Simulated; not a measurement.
# Cu, PBE: a self-consistent calculation at fixed positions

Program: an electronic-structure code (development build), plane waves with its own PAW datasets. The system is an isolated atom, molecule or cluster in a periodic box.

## Input

Lengths are in Å, energies in eV and positions fractional. Keys for the starting density, mixing and convergence are left out.

```yaml
crystal:
  lattice:
    - [6.214756, 0.0, 0.0]
    - [0.0, 6.041365, 0.0]
    - [0.0, 0.0, 6.707359]
  atoms:
    - { symbol: Cu, position: [0.305702, 0.289916, 0.843647] }
kpoints:
  mp_grid: { grid: [1, 1, 1], shift: [0.0, 0.0, 0.0] }
magnetization:
  spin_polarized: false
scf:
  occupations: { method: fermi_dirac }
  lower_state_search: "off"
hamiltonian:
  pseudopotentials: { kind: paw }
  xc: pbe
basis:
  ecutwfc: 420
```

## Result

- Free energy: -6621.7725 eV per cell, -6621.7725 eV per atom (its zero depends on the PAW datasets)
- Energy extrapolated to zero smearing: -6621.6853 eV per cell
- Valence electrons: 19
- k-points at the start of the run: 1
- Spin: not polarised

Electrons near each atom are the smooth valence density's integral over a sphere (radii in Å: Cu 1.40). The spheres may overlap, only waves up to 11 Å⁻¹ are summed, and the values aren't ionic charges.

| Atom | Electrons |
|---|---|
| Cu 1 | 17.86 |

Long-wave Fourier components of the smooth valence density, as its integral over the cell times exp(-iG·r), in electrons:

| h k l | d, Å | Re | Im |
|---|---|---|---|
| 0 0 1 | 6.707 | 9.88 | 14.8 |
| 1 0 0 | 6.215 | -6.04 | -16.5 |
| 0 1 0 | 6.041 | -4.35 | -17.0 |
| 1 0 1 | 4.559 | 9.85 | -13.4 |
| 1 0 -1 | 4.559 | -16.2 | -3.94 |
| 0 1 1 | 4.489 | 11.1 | -12.4 |
| 0 1 -1 | 4.489 | -15.7 | -5.50 |
| 1 1 0 | 4.332 | -13.6 | 9.31 |
| 1 -1 0 | 4.332 | 16.4 | -1.63 |
| 1 1 1 | 3.639 | -14.6 | -5.84 |
| 1 1 -1 | 3.639 | 0.19 | 15.7 |
| 1 -1 1 | 3.639 | 9.96 | 12.1 |
| 1 -1 -1 | 3.639 | 7.37 | -13.8 |
| 0 0 2 | 3.354 | -5.87 | 14.1 |

This state isn't known to be the ground state.
